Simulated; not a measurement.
# Ag3SI, r2SCAN: a self-consistent calculation at fixed positions

Program: an electronic-structure code (development build), plane waves with its own PAW datasets. The cell matches entry 1510007 of the Crystallography Open Database, at 1.029 times its volume per atom.

## Input

Lengths are in Å, energies in eV and positions fractional. Keys for the starting density, mixing and convergence are left out.

```yaml
crystal:
  lattice:
    - [4.914137, 0.0, 0.0]
    - [0.0, 4.914137, 0.0]
    - [0.0, 0.0, 4.914137]
  atoms:
    - { symbol: Ag, position: [0.53, 0.8895, 0.0175] }
    - { symbol: Ag, position: [0.0175, 0.53, 0.8895] }
    - { symbol: Ag, position: [0.8895, 0.0175, 0.53] }
    - { symbol: S, position: [0.0319, 0.0319, 0.0319] }
    - { symbol: I, position: [0.5, 0.5, 0.5] }
kpoints:
  mp_grid: { grid: [4, 4, 4], shift: [0.5, 0.5, 0.5] }
magnetization:
  spin_polarized: false
scf:
  occupations: { method: fermi_dirac }
  lower_state_search: "off"
hamiltonian:
  pseudopotentials: { kind: paw }
  xc: r2scan
basis:
  ecutwfc: 500
```

## Result

- Free energy: -31246.5143 eV per cell, -6249.3029 eV per atom (its zero depends on the PAW datasets)
- Energy extrapolated to zero smearing: -31246.5143 eV per cell
- Valence electrons: 80
- k-points at the start of the run: 12
- Spin: not polarised

Electrons near each atom are the smooth valence density's integral over a sphere (radii in Å: Ag 1.40, S 1.32, I 1.40). The spheres may overlap, only waves up to 11 Å⁻¹ are summed, and the values aren't ionic charges.

| Atom | Electrons |
|---|---|
| Ag 1 | 17.99 |
| Ag 2 | 17.99 |
| Ag 3 | 17.99 |
| S 4 | 5.41 |
| I 5 | 15.08 |

Long-wave Fourier components of the smooth valence density, as its integral over the cell times exp(-iG·r), in electrons:

| h k l | d, Å | Re | Im |
|---|---|---|---|
| 0 0 1 | 4.914 | 3.20 | 10.6 |
| 0 1 0 | 4.914 | 3.20 | 10.6 |
| 1 0 0 | 4.914 | 3.20 | 10.6 |
| 0 1 1 | 3.475 | 0.50 | 3.74 |
| 0 1 -1 | 3.475 | 1.58 | 19.6 |
| 1 0 1 | 3.475 | 0.50 | 3.74 |
| 1 0 -1 | 3.475 | 1.58 | -19.6 |
| 1 1 0 | 3.475 | 0.50 | 3.74 |
| 1 -1 0 | 3.475 | 1.58 | 19.6 |
| 1 1 1 | 2.837 | -41.3 | -15.4 |
| 1 1 -1 | 2.837 | -32.5 | -5.79 |
| 1 -1 1 | 2.837 | -32.5 | -5.79 |
| 1 -1 -1 | 2.837 | -32.5 | 5.79 |
| 0 0 2 | 2.457 | 32.2 | 3.59 |

This state isn't known to be the ground state.
